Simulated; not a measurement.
# RuClOH, r2SCAN: a self-consistent calculation at fixed positions

Program: an electronic-structure code (development build), plane waves with its own PAW datasets. The system is an isolated atom, molecule or cluster in a periodic box.

## Input

Lengths are in Å, energies in eV and positions fractional. Keys for the starting density, mixing and convergence are left out.

```yaml
crystal:
  lattice:
    - [12.917428, 0.0, 0.0]
    - [0.0, 12.917428, 0.0]
    - [0.0, 0.0, 12.917428]
  atoms:
    - { symbol: Ru, position: [0.5, 0.5, 0.5], spin: 2 }
    - { symbol: Cl, position: [0.660412546, 0.5, 0.611283079] }
    - { symbol: O, position: [0.361500045, 0.5, 0.596081646] }
    - { symbol: H, position: [0.374252249, 0.5, 0.67014804] }
kpoints:
  mp_grid: { grid: [1, 1, 1], shift: [0.0, 0.0, 0.0] }
magnetization:
  spin_polarized: true
scf:
  occupations: { method: fermi_dirac }
hamiltonian:
  pseudopotentials: { kind: paw }
  xc: r2scan
basis:
  ecutwfc: 500
```

## Result

- Free energy: -7554.4684 eV per cell, -1888.6171 eV per atom (its zero depends on the PAW datasets)
- Energy extrapolated to zero smearing: -7554.4667 eV per cell
- Valence electrons: 30
- k-points at the start of the run: 1
- Spin: collinear
- Total spin moment of the cell: about 4.0 μB

Electrons near each atom are the smooth valence density's integral over a sphere (radii in Å: Ru 1.40, Cl 1.28, O 0.95, H 0.66). The spheres may overlap, only waves up to 11 Å⁻¹ are summed, and the values aren't ionic charges. The spin moments are the program's own, from other spheres that don't overlap.

| Atom | Electrons | Spin moment, μB |
|---|---|---|
| Ru 1 | 14.36 | 2.53 |
| Cl 2 | 6.12 | 0.17 |
| O 3 | 5.72 | 0.13 |
| H 4 | 1.04 | 0.00 |

Long-wave Fourier components of the smooth valence density, as its integral over the cell times exp(-iG·r), in electrons:

| h k l | d, Å | Re | Im |
|---|---|---|---|
| 0 0 1 | 12.917 | -26.0 | 8.87 |
| 0 1 0 | 12.917 | -29.1 | 0.00 |
| 1 0 0 | 12.917 | -23.3 | 0.58 |
| 0 1 1 | 9.134 | 25.2 | -8.57 |
| 0 1 -1 | 9.134 | 25.2 | 8.57 |
| 1 0 1 | 9.134 | 20.4 | -5.35 |
| 1 0 -1 | 9.134 | 21.4 | 4.92 |
| 1 1 0 | 9.134 | 22.6 | -0.45 |
| 1 -1 0 | 9.134 | 22.6 | -0.45 |
| 1 1 1 | 7.458 | -19.8 | 5.09 |
| 1 1 -1 | 7.458 | -20.7 | -4.85 |
| 1 -1 1 | 7.458 | -19.8 | 5.09 |
| 1 -1 -1 | 7.458 | -20.7 | -4.85 |
| 0 0 2 | 6.459 | 16.7 | -12.5 |

This state isn't known to be the ground state.
